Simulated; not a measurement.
# Ti2Bi2Pr2, r2SCAN: a self-consistent calculation at fixed positions

Program: an electronic-structure code (development build), plane waves with its own PAW datasets. The cell is a known structure type with other elements put in, then strained and with its atoms displaced. It was generated, and needn't be a real material.

## Input

Lengths are in Å, energies in eV and positions fractional. Keys for the starting density, mixing and convergence are left out.

```yaml
crystal:
  lattice:
    - [4.442797, -0.039686, 0.015076]
    - [-0.039686, 4.482343, -0.02096]
    - [0.028499, -0.039621, 8.505349]
  atoms:
    - { symbol: Ti, position: [0.751993, 0.248856, 0.013606] }
    - { symbol: Ti, position: [0.253694, 0.732337, 0.011824] }
    - { symbol: Bi, position: [0.264634, 0.26044, 0.231413] }
    - { symbol: Bi, position: [0.791494, 0.790077, 0.750232] }
    - { symbol: Pr, position: [0.203679, 0.257613, 0.645843] }
    - { symbol: Pr, position: [0.744406, 0.765847, 0.325657] }
kpoints:
  mp_grid: { grid: [4, 4, 2], shift: [0.0, 0.0, 0.0] }
magnetization:
  spin_polarized: false
scf:
  occupations: { method: fermi_dirac, width: 0.0587 }
  lower_state_search: standard
hamiltonian:
  pseudopotentials: { kind: paw }
  xc: r2scan
basis:
  ecutwfc: 500
```

## Result

- Free energy: -43727.5110 eV per cell, -7287.9185 eV per atom (its zero depends on the PAW datasets)
- Energy extrapolated to zero smearing: -43727.3280 eV per cell
- Valence electrons: 80
- k-points at the start of the run: 20
- Spin: not polarised

Electrons near each atom are the smooth valence density's integral over a sphere (radii in Å: Ti 1.40, Bi 1.40, Pr 1.40). The spheres may overlap, only waves up to 11 Å⁻¹ are summed, and the values aren't ionic charges.

| Atom | Electrons |
|---|---|
| Ti 1 | 10.63 |
| Ti 2 | 10.62 |
| Bi 3 | 13.13 |
| Bi 4 | 13.06 |
| Pr 5 | 10.39 |
| Pr 6 | 10.39 |

Long-wave Fourier components of the smooth valence density, as its integral over the cell times exp(-iG·r), in electrons:

| h k l | d, Å | Re | Im |
|---|---|---|---|
| 0 0 1 | 8.505 | 11.6 | -2.80 |
| 0 1 0 | 4.482 | 1.52 | -0.37 |
| 1 0 0 | 4.442 | 3.89 | 0.08 |
| 0 0 2 | 4.253 | -9.97 | -6.66 |
| 0 1 -1 | 3.980 | 5.95 | -2.33 |
| 0 1 1 | 3.950 | -8.22 | 2.28 |
| 1 0 1 | 3.948 | -8.50 | 5.40 |
| 1 0 -1 | 3.927 | 5.67 | -5.74 |
| 1 -1 0 | 3.183 | 13.5 | 3.67 |
| 1 1 0 | 3.127 | -12.1 | 4.94 |
| 0 1 -2 | 3.099 | 9.67 | -2.86 |
| 1 0 2 | 3.082 | -13.4 | -3.52 |
| 0 1 2 | 3.071 | -14.6 | -0.88 |
| 1 0 -2 | 3.062 | 9.69 | -0.33 |

This state isn't known to be the ground state.
